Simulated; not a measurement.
# AuAgCs2Cl6, PBE: a self-consistent calculation at fixed positions

Program: an electronic-structure code (development build), plane waves with its own PAW datasets. The cell is strained, with displaced atoms. It was generated, and needn't be a real material.

## Input

Lengths are in Å, energies in eV and positions fractional. Keys for the starting density, mixing and convergence are left out.

```yaml
crystal:
  lattice:
    - [0.158446, 7.533155, -0.082408]
    - [7.356634, 0.158446, -0.003192]
    - [3.759921, 3.907271, -5.600661]
  atoms:
    - { symbol: Au, position: [0.997387, 0.998708, 0.001319] }
    - { symbol: Ag, position: [0.504022, 0.496302, 0.003963] }
    - { symbol: Cs, position: [0.751596, 0.247346, 0.499969] }
    - { symbol: Cs, position: [0.247753, 0.746966, 0.503641] }
    - { symbol: Cl, position: [0.286226, 0.285284, 0.427379] }
    - { symbol: Cl, position: [0.716651, 0.716311, 0.573449] }
    - { symbol: Cl, position: [0.217015, 0.220437, 0.006926] }
    - { symbol: Cl, position: [0.219209, 0.782984, 0.99709] }
    - { symbol: Cl, position: [0.780025, 0.779652, 0.998986] }
    - { symbol: Cl, position: [0.773106, 0.224277, 0.00478] }
kpoints:
  mp_grid: { grid: [3, 3, 3], shift: [0.5, 0.0, 0.0] }
magnetization:
  spin_polarized: false
scf:
  occupations: { method: fermi_dirac }
  lower_state_search: "off"
hamiltonian:
  pseudopotentials: { kind: paw }
  xc: pbe
basis:
  ecutwfc: 420
```

## Result

- Free energy: -38569.3629 eV per cell, -3856.9363 eV per atom (its zero depends on the PAW datasets)
- Energy extrapolated to zero smearing: -38569.3603 eV per cell
- Valence electrons: 98
- k-points at the start of the run: 14
- Spin: not polarised

Electrons near each atom are the smooth valence density's integral over a sphere (radii in Å: Au 1.40, Ag 1.40, Cs 1.40, Cl 1.28). The spheres may overlap, only waves up to 11 Å⁻¹ are summed, and the values aren't ionic charges.

| Atom | Electrons |
|---|---|
| Au 1 | 17.94 |
| Ag 2 | 18.00 |
| Cs 3 | 6.67 |
| Cs 4 | 6.67 |
| Cl 5 | 6.23 |
| Cl 6 | 6.21 |
| Cl 7 | 6.18 |
| Cl 8 | 6.27 |
| Cl 9 | 6.20 |
| Cl 10 | 6.24 |

Long-wave Fourier components of the smooth valence density, as the integral over the cell of the density times exp(-iG·r), in electrons:

| h k l | d, Å | Re | Im |
|---|---|---|---|
| 1 0 1 | 6.296 | 1.16 | 1.04 |
| 1 0 0 | 6.169 | 1.56 | 0.79 |
| 0 1 1 | 6.132 | 0.42 | -0.06 |
| 0 1 0 | 6.131 | 1.43 | -0.30 |
| 0 0 1 | 5.557 | 32.8 | -0.66 |
| 1 1 1 | 5.375 | 32.4 | -0.43 |
| 1 -1 0 | 5.151 | 32.1 | -0.90 |
| 1 1 2 | 3.894 | 29.6 | -0.36 |
| 1 1 0 | 3.833 | 29.3 | 0.54 |
| 1 -1 1 | 3.806 | 29.2 | -1.68 |
| 2 0 1 | 3.763 | 28.9 | -1.37 |
| 1 -1 -1 | 3.750 | 28.8 | -0.34 |
| 0 2 1 | 3.676 | 28.3 | 1.10 |
| 1 0 2 | 3.353 | 7.27 | 0.94 |

This state isn't known to be the ground state.
